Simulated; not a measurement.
# Os, PBEsol: a self-consistent calculation at fixed positions

Program: an electronic-structure code (development build), plane waves with its own PAW datasets. The cell is a known structure type with other elements put in, then strained and with its atoms displaced. It was generated, and needn't be a real material.

## Input

Lengths are in Å, energies in eV and positions fractional. Keys for the starting density, mixing and convergence are left out.

```yaml
crystal:
  lattice:
    - [-0.030183, 3.027936, -0.006297]
    - [2.935202, -0.030183, 0.000653]
    - [1.451962, 1.504162, -2.599792]
  atoms:
    - { symbol: Os, position: [0.994735, 0.006977, 0.009589] }
kpoints:
  mp_grid: { grid: [7, 7, 7], shift: [0.0, 0.5, 0.5] }
magnetization:
  spin_polarized: false
scf:
  occupations: { method: fermi_dirac, width: 0.0965 }
  lower_state_search: "off"
hamiltonian:
  pseudopotentials: { kind: paw }
  xc: pbesol
basis:
  ecutwfc: 420
```

## Result

- Free energy: -11247.8821 eV per cell, -11247.8821 eV per atom (its zero depends on the PAW datasets)
- Energy extrapolated to zero smearing: -11247.8502 eV per cell
- Valence electrons: 16
- k-points at the start of the run: 172
- Spin: not polarised

Electrons near each atom are the smooth valence density's integral over a sphere (radii in Å: Os 1.40). The spheres may overlap, only waves up to 11 Å⁻¹ are summed, and the values aren't ionic charges.

| Atom | Electrons |
|---|---|
| Os 1 | 14.14 |

Long-wave Fourier components of the smooth valence density, as its integral over the cell times exp(-iG·r), in electrons:

| h k l | d, Å | Re | Im |
|---|---|---|---|
| 1 0 1 | 2.620 | 7.62 | -0.21 |
| 1 0 0 | 2.611 | 7.58 | 0.25 |
| 0 0 1 | 2.597 | 7.58 | -0.46 |
| 0 1 0 | 2.555 | 7.39 | -0.32 |
| 0 1 1 | 2.555 | 7.36 | -0.77 |
| 1 -1 0 | 2.129 | 5.63 | 0.43 |
| 1 1 1 | 2.086 | 5.45 | -0.39 |
| 1 -1 1 | 1.649 | 3.40 | 0.06 |
| 1 -1 -1 | 1.644 | 3.34 | 0.46 |
| 1 1 2 | 1.628 | 3.27 | -0.43 |
| 1 1 0 | 1.624 | 3.27 | -0.04 |
| 2 0 1 | 1.514 | 2.74 | 0.02 |
| 1 0 2 | 1.506 | 2.67 | -0.23 |
| 1 0 -1 | 1.500 | 2.64 | 0.25 |

This state isn't known to be the ground state.
